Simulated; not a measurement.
# BiKC6Li6, PBE: a self-consistent calculation at fixed positions

Program: an electronic-structure code (development build), plane waves with its own PAW datasets. The cell is a known structure type with other elements put in, then strained and with its atoms displaced. It was generated, and needn't be a real material.

## Input

Lengths are in Å, energies in eV and positions fractional. Keys for the starting density, mixing and convergence are left out.

```yaml
crystal:
  lattice:
    - [4.020374, 2.413896, 2.388162]
    - [-4.015552, 2.421875, 2.371842]
    - [0.009321, -4.845828, 2.390052]
  atoms:
    - { symbol: Bi, position: [0.997121, 0.952959, 0.982782] }
    - { symbol: K, position: [0.489787, 0.498586, 0.478216] }
    - { symbol: C, position: [0.301919, 0.904213, 0.287863] }
    - { symbol: C, position: [0.265903, 0.290758, 0.901437] }
    - { symbol: C, position: [0.954571, 0.289124, 0.314585] }
    - { symbol: C, position: [0.687292, 0.114908, 0.669899] }
    - { symbol: C, position: [0.055462, 0.666587, 0.752857] }
    - { symbol: C, position: [0.698133, 0.723719, 0.089188] }
    - { symbol: Li, position: [0.625521, 0.347661, 0.022035] }
    - { symbol: Li, position: [0.988683, 0.669278, 0.355434] }
    - { symbol: Li, position: [0.32533, 0.977774, 0.644923] }
    - { symbol: Li, position: [0.376249, 0.608816, 0.978971] }
    - { symbol: Li, position: [0.011709, 0.353156, 0.679721] }
    - { symbol: Li, position: [0.696895, 0.004733, 0.385997] }
kpoints:
  mp_grid: { grid: [4, 4, 4], shift: [0.5, 0.0, 0.0] }
magnetization:
  spin_polarized: false
scf:
  occupations: { method: fermi_dirac }
  lower_state_search: "off"
hamiltonian:
  pseudopotentials: { kind: paw }
  xc: pbe
basis:
  ecutwfc: 420
```

## Result

- Free energy: -16639.1771 eV per cell, -1188.5126 eV per atom (its zero depends on the PAW datasets)
- Energy extrapolated to zero smearing: -16639.0609 eV per cell
- Valence electrons: 66
- k-points at the start of the run: 32
- Spin: not polarised

Electrons near each atom are the smooth valence density's integral over a sphere (radii in Å: Bi 1.40, K 1.40, C 1.06, Li 1.40). The spheres may overlap, only waves up to 11 Å⁻¹ are summed, and the values aren't ionic charges.

| Atom | Electrons |
|---|---|
| Bi 1 | 13.65 |
| K 2 | 8.04 |
| C 3 | 3.56 |
| C 4 | 3.65 |
| C 5 | 3.44 |
| C 6 | 3.54 |
| C 7 | 3.95 |
| C 8 | 3.73 |
| Li 9 | 4.04 |
| Li 10 | 3.93 |
| Li 11 | 4.01 |
| Li 12 | 5.17 |
| Li 13 | 5.36 |
| Li 14 | 4.86 |

Long-wave Fourier components of the smooth valence density, as its integral over the cell times exp(-iG·r), in electrons:

| h k l | d, Å | Re | Im |
|---|---|---|---|
| 0 0 1 | 5.103 | 5.32 | 1.06 |
| 1 0 0 | 5.017 | 6.48 | -0.55 |
| 0 1 0 | 5.003 | 4.03 | 2.68 |
| 0 1 -1 | 4.151 | 5.10 | 3.78 |
| 1 0 -1 | 4.144 | 7.23 | -3.33 |
| 1 -1 0 | 4.018 | 8.58 | -1.10 |
| 1 1 -1 | 3.234 | 9.47 | 3.23 |
| 1 1 0 | 3.204 | 10.1 | 3.37 |
| 1 0 1 | 3.194 | 11.6 | 1.34 |
| 0 1 1 | 3.183 | 9.87 | 3.38 |
| 1 -1 1 | 3.163 | 11.5 | -4.19 |
| 1 -1 -1 | 3.150 | 10.4 | -1.62 |
| 0 1 -2 | 2.557 | -0.53 | 2.25 |
| 1 0 -2 | 2.552 | -7.01 | -1.17 |

This state isn't known to be the ground state.
